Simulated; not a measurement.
# Hg3Ge2S8K2, PBEsol: a self-consistent calculation at fixed positions

Program: an electronic-structure code (development build), plane waves with its own PAW datasets. The cell is strained, with displaced atoms. It was generated, and needn't be a real material.

## Input

Lengths are in Å, energies in eV and positions fractional. Keys for the starting density, mixing and convergence are left out.

```yaml
crystal:
  lattice:
    - [4.727818, 4.018369, -0.116233]
    - [4.758728, -4.053841, -0.154643]
    - [1.044367, -0.047138, -9.300396]
  atoms:
    - { symbol: Hg, position: [0.659171, 0.353091, 0.498881] }
    - { symbol: Hg, position: [0.167816, 0.843788, 0.490661] }
    - { symbol: Hg, position: [0.479873, 0.513949, 0.004004] }
    - { symbol: Ge, position: [0.123684, 0.426135, 0.276526] }
    - { symbol: Ge, position: [0.57351, 0.893798, 0.734163] }
    - { symbol: S, position: [0.209266, 0.276262, 0.463319] }
    - { symbol: S, position: [0.720416, 0.798547, 0.557948] }
    - { symbol: S, position: [0.241771, 0.272989, 0.082127] }
    - { symbol: S, position: [0.720361, 0.749243, 0.928451] }
    - { symbol: S, position: [0.78915, 0.38126, 0.256511] }
    - { symbol: S, position: [0.610723, 0.270564, 0.7544] }
    - { symbol: S, position: [0.168614, 0.76996, 0.263768] }
    - { symbol: S, position: [0.248674, 0.816908, 0.727992] }
    - { symbol: K, position: [0.619913, 0.966122, 0.226453] }
    - { symbol: K, position: [0.08286, 0.344605, 0.78391] }
kpoints:
  mp_grid: { grid: [3, 3, 2], shift: [0.5, 0.5, 0.5] }
magnetization:
  spin_polarized: false
scf:
  occupations: { method: gaussian, width: 0.2958 }
  lower_state_search: "off"
hamiltonian:
  pseudopotentials: { kind: paw }
  xc: pbesol
total_charge: -1
basis:
  ecutwfc: 420
```

## Result

- Free energy: -59619.2162 eV per cell, -3974.6144 eV per atom (its zero depends on the PAW datasets)
- Energy extrapolated to zero smearing: -59619.1107 eV per cell
- Valence electrons: 155
- k-points at the start of the run: 9
- Spin: not polarised

Electrons near each atom are the smooth valence density's integral over a sphere (radii in Å: Hg 1.40, Ge 1.40, S 1.32, K 1.40). The spheres may overlap, only waves up to 11 Å⁻¹ are summed, and the values aren't ionic charges.

| Atom | Electrons |
|---|---|
| Hg 1 | 18.72 |
| Hg 2 | 18.86 |
| Hg 3 | 18.83 |
| Ge 4 | 13.96 |
| Ge 5 | 13.92 |
| S 6 | 5.62 |
| S 7 | 5.69 |
| S 8 | 5.54 |
| S 9 | 5.53 |
| S 10 | 5.52 |
| S 11 | 5.36 |
| S 12 | 5.56 |
| S 13 | 5.53 |
| K 14 | 7.87 |
| K 15 | 7.87 |

Long-wave Fourier components of the smooth valence density, as its integral over the cell times exp(-iG·r), in electrons:

| h k l | d, Å | Re | Im |
|---|---|---|---|
| 0 0 1 | 9.267 | -21.5 | -1.29 |
| 0 1 0 | 6.142 | -18.3 | 0.68 |
| 1 0 0 | 6.104 | -20.0 | -5.73 |
| 0 1 1 | 5.369 | -26.2 | 13.9 |
| 1 0 1 | 5.306 | -28.0 | -15.8 |
| 1 0 -1 | 4.912 | -5.75 | 15.8 |
| 0 1 -1 | 4.902 | -6.33 | -14.3 |
| 1 1 0 | 4.699 | 10.2 | -1.34 |
| 0 0 2 | 4.633 | 8.33 | 2.48 |
| 1 1 1 | 4.449 | -6.26 | 1.09 |
| 1 -1 0 | 4.036 | -6.95 | 2.98 |
| 1 1 -1 | 3.973 | -22.8 | 3.51 |
| 0 1 2 | 3.887 | -13.1 | -5.40 |
| 1 0 2 | 3.849 | -9.28 | 9.54 |

This state isn't known to be the ground state.
